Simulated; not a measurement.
# K4Br3Cl, a composed functional: a self-consistent calculation at fixed positions

Program: an electronic-structure code (development build), plane waves with its own PAW datasets. The cell is a known structure type with other elements put in, then strained and with its atoms displaced. It was generated, and needn't be a real material.

## Input

Lengths are in Å, energies in eV and positions fractional. Keys for the starting density, mixing and convergence are left out.

```yaml
crystal:
  lattice:
    - [6.840074, -0.092275, 0.068211]
    - [-0.092275, 6.890141, -0.044786]
    - [0.068211, -0.044786, 6.767739]
  atoms:
    - { symbol: K, position: [0.010581, 0.022472, 0.020553] }
    - { symbol: K, position: [0.505896, 0.52007, 0.994873] }
    - { symbol: K, position: [0.50166, 0.942047, 0.484114] }
    - { symbol: K, position: [0.044215, 0.459069, 0.510877] }
    - { symbol: Br, position: [0.987584, 0.536897, 0.043638] }
    - { symbol: Br, position: [0.992732, 0.002969, 0.525547] }
    - { symbol: Br, position: [0.47777, 0.039488, 0.032707] }
    - { symbol: Cl, position: [0.436196, 0.476938, 0.486791] }
kpoints:
  mp_grid: { grid: [3, 3, 3], shift: [0.0, 0.5, 0.0] }
magnetization:
  spin_polarized: false
scf:
  occupations: { method: fermi_dirac, width: 0.0426 }
  lower_state_search: "off"
hamiltonian:
  pseudopotentials: { kind: paw }
  xc: { exchange: { rpw86: 0.32, b88: 0.68 }, correlation: pbe }
basis:
  ecutwfc: 420
```

## Result

- Free energy: -15693.8843 eV per cell, -1961.7355 eV per atom (its zero depends on the PAW datasets)
- Energy extrapolated to zero smearing: -15693.8843 eV per cell
- Valence electrons: 64
- k-points at the start of the run: 14
- Spin: not polarised

Electrons near each atom are the smooth valence density's integral over a sphere (radii in Å: K 1.40, Br 1.40, Cl 1.28). The spheres may overlap, only waves up to 11 Å⁻¹ are summed, and the values aren't ionic charges.

| Atom | Electrons |
|---|---|
| K 1 | 7.81 |
| K 2 | 7.80 |
| K 3 | 7.81 |
| K 4 | 7.87 |
| Br 5 | 6.09 |
| Br 6 | 6.09 |
| Br 7 | 6.10 |
| Cl 8 | 6.23 |

Long-wave Fourier components of the smooth valence density, as its integral over the cell times exp(-iG·r), in electrons:

| h k l | d, Å | Re | Im |
|---|---|---|---|
| 0 1 0 | 6.888 | -0.47 | -0.49 |
| 1 0 0 | 6.837 | 0.03 | -4.86 |
| 0 0 1 | 6.766 | -0.54 | -3.46 |
| 1 -1 0 | 4.918 | 2.22 | 5.33 |
| 0 1 -1 | 4.858 | 0.45 | 0.57 |
| 1 0 1 | 4.858 | -0.04 | 4.20 |
| 0 1 1 | 4.796 | 0.90 | -0.51 |
| 1 1 0 | 4.789 | -0.11 | -0.32 |
| 1 0 -1 | 4.763 | 0.35 | 2.28 |
| 1 -1 1 | 4.023 | 5.67 | -7.03 |
| 1 -1 -1 | 3.935 | 6.98 | -10.6 |
| 1 1 1 | 3.918 | 7.32 | 0.15 |
| 1 1 -1 | 3.900 | 7.14 | -3.73 |
| 0 2 0 | 3.444 | 34.3 | 1.25 |

This state isn't known to be the ground state.
